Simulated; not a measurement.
# Ca2Ni2Ge2H2, PBE: a self-consistent calculation at fixed positions

Program: an electronic-structure code (development build), plane waves with its own PAW datasets. The cell is a slab in vacuum. It was generated, and needn't be a real material.

## Input

Lengths are in Å, energies in eV and positions fractional. Keys for the starting density, mixing and convergence are left out.

```yaml
crystal:
  lattice:
    - [3.811685, 0.0, 0.0]
    - [-0.050416, 7.789919, 0.0]
    - [0.0, 0.0, 19.2673534]
  atoms:
    - { symbol: Ca, position: [0.213594, 0.150176, 0.44677341] }
    - { symbol: Ca, position: [0.733653, 0.858929, 0.5535012] }
    - { symbol: Ni, position: [0.242594, 0.50974, 0.55252814] }
    - { symbol: Ni, position: [0.772542, 0.511542, 0.44116075] }
    - { symbol: Ge, position: [0.250736, 0.630494, 0.45392906] }
    - { symbol: Ge, position: [0.720902, 0.349041, 0.55883925] }
    - { symbol: H, position: [0.260922, 0.999231, 0.5557489] }
    - { symbol: H, position: [0.755528, 0.002781, 0.44997536] }
kpoints:
  mp_grid: { grid: [5, 3, 1], shift: [0.0, 0.5, 0.0] }
magnetization:
  spin_polarized: false
scf:
  occupations: { method: gaussian, width: 0.0454 }
  lower_state_search: "off"
hamiltonian:
  pseudopotentials: { kind: paw }
  xc: pbe
efield:
  axis: 3
  dipole_correction: true
basis:
  ecutwfc: 420
```

## Result

- Free energy: -23934.0413 eV per cell, -2991.7552 eV per atom (its zero depends on the PAW datasets)
- Energy extrapolated to zero smearing: -23934.0410 eV per cell
- Valence electrons: 86
- k-points at the start of the run: 8
- Spin: not polarised

Electrons near each atom are the smooth valence density's integral over a sphere (radii in Å: Ca 1.40, Ni 1.38, Ge 1.40, H 0.66). The spheres may overlap, only waves up to 11 Å⁻¹ are summed, and the values aren't ionic charges.

| Atom | Electrons |
|---|---|
| Ca 1 | 8.38 |
| Ca 2 | 8.41 |
| Ni 3 | 17.88 |
| Ni 4 | 17.87 |
| Ge 5 | 13.54 |
| Ge 6 | 12.92 |
| H 7 | 0.65 |
| H 8 | 0.67 |

Long-wave Fourier components of the smooth valence density, as the integral over the cell of the density times exp(-iG·r), in electrons:

| h k l | d, Å | Re | Im |
|---|---|---|---|
| 0 0 1 | 19.267 | -80.1 | 0.44 |
| 0 0 2 | 9.634 | 63.9 | -0.73 |
| 0 1 0 | 7.790 | -38.3 | 0.93 |
| 0 1 1 | 7.222 | 38.0 | -0.50 |
| 0 1 -1 | 7.222 | 33.5 | -1.72 |
| 0 0 3 | 6.423 | -40.9 | 0.78 |
| 0 1 2 | 6.057 | -32.6 | 0.52 |
| 0 1 -2 | 6.057 | -24.3 | 2.69 |
| 0 1 3 | 4.955 | 23.5 | -0.88 |
| 0 1 -3 | 4.955 | 12.7 | -3.52 |
| 0 0 4 | 4.817 | 15.5 | -0.58 |
| 0 1 4 | 4.097 | -12.3 | 1.40 |
| 0 1 -4 | 4.097 | -0.42 | 3.97 |
| 0 2 0 | 3.895 | 24.1 | -4.44 |

This state isn't known to be the ground state. Spin polarisation was switched off, and a magnetic state may lie much lower.
